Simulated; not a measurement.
# YClO5ReBa2, r2SCAN0: a self-consistent calculation at fixed positions

Program: an electronic-structure code (development build), plane waves with its own PAW datasets. The cell is a crystal's, with a point defect. It was generated, and needn't be a real material.

## Input

Lengths are in Å, energies in eV and positions fractional. Keys for the starting density, mixing and convergence are left out.

```yaml
crystal:
  lattice:
    - [-0.008927, 4.321396, 4.319473]
    - [4.318242, -0.006361, 4.316907]
    - [4.320456, 4.321044, -0.008575]
  atoms:
    - { symbol: "Y", position: [0.489461, 0.50696, 0.507652] }
    - { symbol: Cl, position: [0.751221, 0.245838, 0.256063] }
    - { symbol: O, position: [0.249225, 0.747239, 0.241866] }
    - { symbol: O, position: [0.253355, 0.744613, 0.74409] }
    - { symbol: O, position: [0.739795, 0.256395, 0.754141] }
    - { symbol: O, position: [0.242633, 0.248963, 0.75556] }
    - { symbol: O, position: [0.750978, 0.743971, 0.25829] }
    - { symbol: Re, position: [0.000734, 0.002856, 0.992703] }
    - { symbol: Ba, position: [0.24939, 0.249742, 0.256517] }
    - { symbol: Ba, position: [0.746606, 0.754138, 0.739036] }
kpoints:
  mp_grid: { grid: [2, 2, 2], shift: [0, 0, 0] }
magnetization:
  spin_polarized: false
scf:
  occupations: { method: fermi_dirac, width: 0.0872 }
hamiltonian:
  pseudopotentials: { kind: paw }
  xc: r2scan0
basis:
  ecutwfc: 500
```

## Result

The hybrid ran on the mesh above. Its free energy and density were then corrected to a 4×4×4 mesh, by adding the change that an r2SCAN run showed between the two meshes.

- Free energy: -30598.7938 eV per cell, -3059.8794 eV per atom (its zero depends on the PAW datasets)
- Valence electrons: 83
- k-points at the start of the run: 8
- Spin: not polarised

Electrons near each atom are the smooth valence density's integral over a sphere (radii in Å: Y 1.40, Cl 1.28, O 0.95, Re 1.40, Ba 1.40). The spheres may overlap, only waves up to 11 Å⁻¹ are summed, and the values aren't ionic charges.

| Atom | Electrons |
|---|---|
| Y 1 | 9.55 |
| Cl 2 | 6.75 |
| O 3 | 5.68 |
| O 4 | 5.71 |
| O 5 | 5.69 |
| O 6 | 5.69 |
| O 7 | 5.68 |
| Re 8 | 13.51 |
| Ba 9 | 7.31 |
| Ba 10 | 7.31 |

Long-wave Fourier components of the smooth valence density, as its integral over the cell times exp(-iG·r), in electrons:

| h k l | d, Å | Re | Im |
|---|---|---|---|
| 1 0 0 | 4.997 | 3.36 | -0.72 |
| 0 0 1 | 4.996 | 2.78 | 1.04 |
| 0 1 0 | 4.993 | 3.21 | 0.33 |
| 1 1 1 | 4.983 | 4.46 | 0.67 |
| 1 0 1 | 4.324 | 17.3 | -0.63 |
| 0 1 1 | 4.324 | 17.8 | -0.95 |
| 1 1 0 | 4.322 | 17.3 | -0.13 |
| 1 0 -1 | 3.061 | 12.3 | -0.01 |
| 1 -1 0 | 3.060 | 12.4 | 0.84 |
| 0 1 -1 | 3.059 | 10.5 | -0.86 |
| 1 1 2 | 3.055 | 12.3 | -0.72 |
| 2 1 1 | 3.055 | 10.5 | -0.22 |
| 1 2 1 | 3.053 | 12.3 | -0.74 |
| 1 -1 -1 | 2.610 | 2.07 | 0.47 |

This state isn't known to be the ground state.
